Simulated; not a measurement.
# Bi2Sb2O8, a composed functional: a self-consistent calculation at fixed positions

Program: an electronic-structure code (development build), plane waves with its own PAW datasets. The cell is disordered. It was generated, and needn't be a real material.

## Input

Lengths are in Å, energies in eV and positions fractional. Keys for the starting density, mixing and convergence are left out.

```yaml
crystal:
  lattice:
    - [4.844627, 1.210214, 0.551702]
    - [0.168882, 5.971977, 0.075713]
    - [0.788, 1.097121, 5.816389]
  atoms:
    - { symbol: Bi, position: [0.498453, 0.530084, 0.592444] }
    - { symbol: Bi, position: [0.466235, 0.018135, 0.693419] }
    - { symbol: Sb, position: [0.688259, 0.972365, 0.116166] }
    - { symbol: Sb, position: [0.063162, 0.27709, 0.120643] }
    - { symbol: O, position: [0.968314, 0.126219, 0.632479] }
    - { symbol: O, position: [0.880413, 0.624685, 0.734343] }
    - { symbol: O, position: [0.479077, 0.538487, 0.065687] }
    - { symbol: O, position: [0.253503, 0.920901, 0.407869] }
    - { symbol: O, position: [0.921294, 0.815456, 0.434092] }
    - { symbol: O, position: [0.095688, 0.677382, 0.934682] }
    - { symbol: O, position: [0.247063, 0.851904, 0.106911] }
    - { symbol: O, position: [0.035546, 0.43341, 0.479349] }
kpoints:
  mp_grid: { grid: [4, 3, 3], shift: [0.0, 0.0, 0.0] }
magnetization:
  spin_polarized: false
scf:
  occupations: { method: fermi_dirac }
  lower_state_search: "off"
hamiltonian:
  pseudopotentials: { kind: paw }
  xc: { exchange: slater, correlation: pbe }
basis:
  ecutwfc: 420
```

## Result

- Free energy: -40885.1992 eV per cell, -3407.0999 eV per atom (its zero depends on the PAW datasets)
- Energy extrapolated to zero smearing: -40885.0751 eV per cell
- Valence electrons: 108
- k-points at the start of the run: 19
- Spin: not polarised

Electrons near each atom are the smooth valence density's integral over a sphere (radii in Å: Bi 1.40, Sb 1.40, O 0.95). The spheres may overlap, only waves up to 11 Å⁻¹ are summed, and the values aren't ionic charges.

| Atom | Electrons |
|---|---|
| Bi 1 | 12.56 |
| Bi 2 | 12.73 |
| Sb 3 | 12.88 |
| Sb 4 | 12.82 |
| O 5 | 5.30 |
| O 6 | 5.28 |
| O 7 | 5.24 |
| O 8 | 5.38 |
| O 9 | 5.32 |
| O 10 | 5.33 |
| O 11 | 5.35 |
| O 12 | 5.28 |

Long-wave Fourier components of the smooth valence density, as the integral over the cell of the density times exp(-iG·r), in electrons:

| h k l | d, Å | Re | Im |
|---|---|---|---|
| 0 1 0 | 5.701 | 7.79 | 6.72 |
| 0 0 1 | 5.683 | -0.80 | 1.26 |
| 1 0 0 | 4.699 | 2.21 | -4.36 |
| 0 1 1 | 4.327 | 1.49 | -7.59 |
| 1 0 1 | 4.137 | 0.43 | -10.3 |
| 1 1 0 | 4.114 | -5.75 | -4.34 |
| 1 1 1 | 3.956 | -4.49 | 2.95 |
| 0 1 -1 | 3.778 | 6.46 | 4.74 |
| 1 -1 0 | 3.279 | -2.83 | 9.20 |
| 1 0 -1 | 3.260 | 4.19 | 8.28 |
| 1 -1 1 | 2.956 | 6.06 | 8.41 |
| 1 1 -1 | 2.933 | -1.55 | 7.05 |
| 0 2 0 | 2.851 | 16.2 | 1.32 |
| 0 0 2 | 2.841 | 9.25 | -29.2 |

This state isn't known to be the ground state.
